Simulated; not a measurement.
# NiTiS4Cu2, r2SCAN: a self-consistent calculation at fixed positions

Program: an electronic-structure code (development build), plane waves with its own PAW datasets. The cell is a known structure type with other elements put in, at an estimated volume. It was generated, and needn't be a real material.

## Input

Lengths are in Å, energies in eV and positions fractional. Keys for the starting density, mixing and convergence are left out.

```yaml
crystal:
  lattice:
    - [0.0, 5.22443601, 0.0]
    - [5.22443601, 0.0, 0.0]
    - [2.612218, 2.612218, -5.22337094]
  atoms:
    - { symbol: Ni, position: [0.5, 0.5, 0.0], spin: 2.0 }
    - { symbol: Ti, position: [0.0, 0.0, 0.0], spin: 1.0 }
    - { symbol: S, position: [0.3753, 0.3753, 0.7336] }
    - { symbol: S, position: [0.6247, 0.1089, 0.2664] }
    - { symbol: S, position: [0.8911, 0.8911, 0.7336] }
    - { symbol: S, position: [0.1089, 0.6247, 0.2664] }
    - { symbol: Cu, position: [0.75, 0.25, 0.5], spin: 1.0 }
    - { symbol: Cu, position: [0.25, 0.75, 0.5], spin: 1.0 }
kpoints:
  mp_grid: { grid: [4, 4, 4], shift: [0.0, 0.0, 0.5] }
magnetization:
  spin_polarized: true
scf:
  occupations: { method: methfessel_paxton, width: 0.0159 }
hamiltonian:
  pseudopotentials: { kind: paw }
  xc: r2scan
basis:
  ecutwfc: 500
```

## Result

- Free energy: -25241.0740 eV per cell, -3155.1343 eV per atom (its zero depends on the PAW datasets)
- Energy extrapolated to zero smearing: -25241.0740 eV per cell
- Valence electrons: 92
- k-points at the start of the run: 32 (the crystal's symmetry wasn't imposed)
- Spin: collinear
- Total spin moment of the cell: about 2.0 μB

Electrons near each atom are the smooth valence density's integral over a sphere (radii in Å: Ni 1.38, Ti 1.40, S 1.32, Cu 1.40). The spheres may overlap, only waves up to 11 Å⁻¹ are summed, and the values aren't ionic charges. The spin moments are the program's own, from other spheres that don't overlap.

| Atom | Electrons | Spin moment, μB |
|---|---|---|
| Ni 1 | 17.37 | 1.36 |
| Ti 2 | 11.29 | 0.04 |
| S 3 | 5.62 | 0.06 |
| S 4 | 5.63 | 0.05 |
| S 5 | 5.62 | 0.06 |
| S 6 | 5.63 | 0.05 |
| Cu 7 | 19.05 | 0.10 |
| Cu 8 | 19.05 | 0.10 |

Long-wave Fourier components of the smooth valence density, as its integral over the cell times exp(-iG·r), in electrons:

| h k l | d, Å | Re | Im |
|---|---|---|---|
| 0 0 1 | 5.223 | -10.3 | 0.01 |
| 0 1 0 | 4.673 | -5.76 | 0.01 |
| 1 0 0 | 4.673 | -5.75 | 0.02 |
| 0 1 1 | 4.673 | -5.75 | -0.02 |
| 1 0 1 | 4.673 | -5.76 | -0.01 |
| 1 1 1 | 3.694 | -8.48 | 0.00 |
| 1 -1 0 | 3.694 | -8.53 | -0.02 |
| 1 1 0 | 3.016 | 49.9 | 10.6 |
| 1 -1 1 | 3.016 | 49.9 | 10.6 |
| 1 -1 -1 | 3.016 | 49.9 | -10.6 |
| 1 1 2 | 3.016 | 49.9 | -10.6 |
| 0 1 -1 | 2.898 | -6.68 | 0.03 |
| 1 0 -1 | 2.898 | -6.67 | 0.04 |
| 0 1 2 | 2.898 | -6.67 | -0.04 |

This state isn't known to be the ground state.
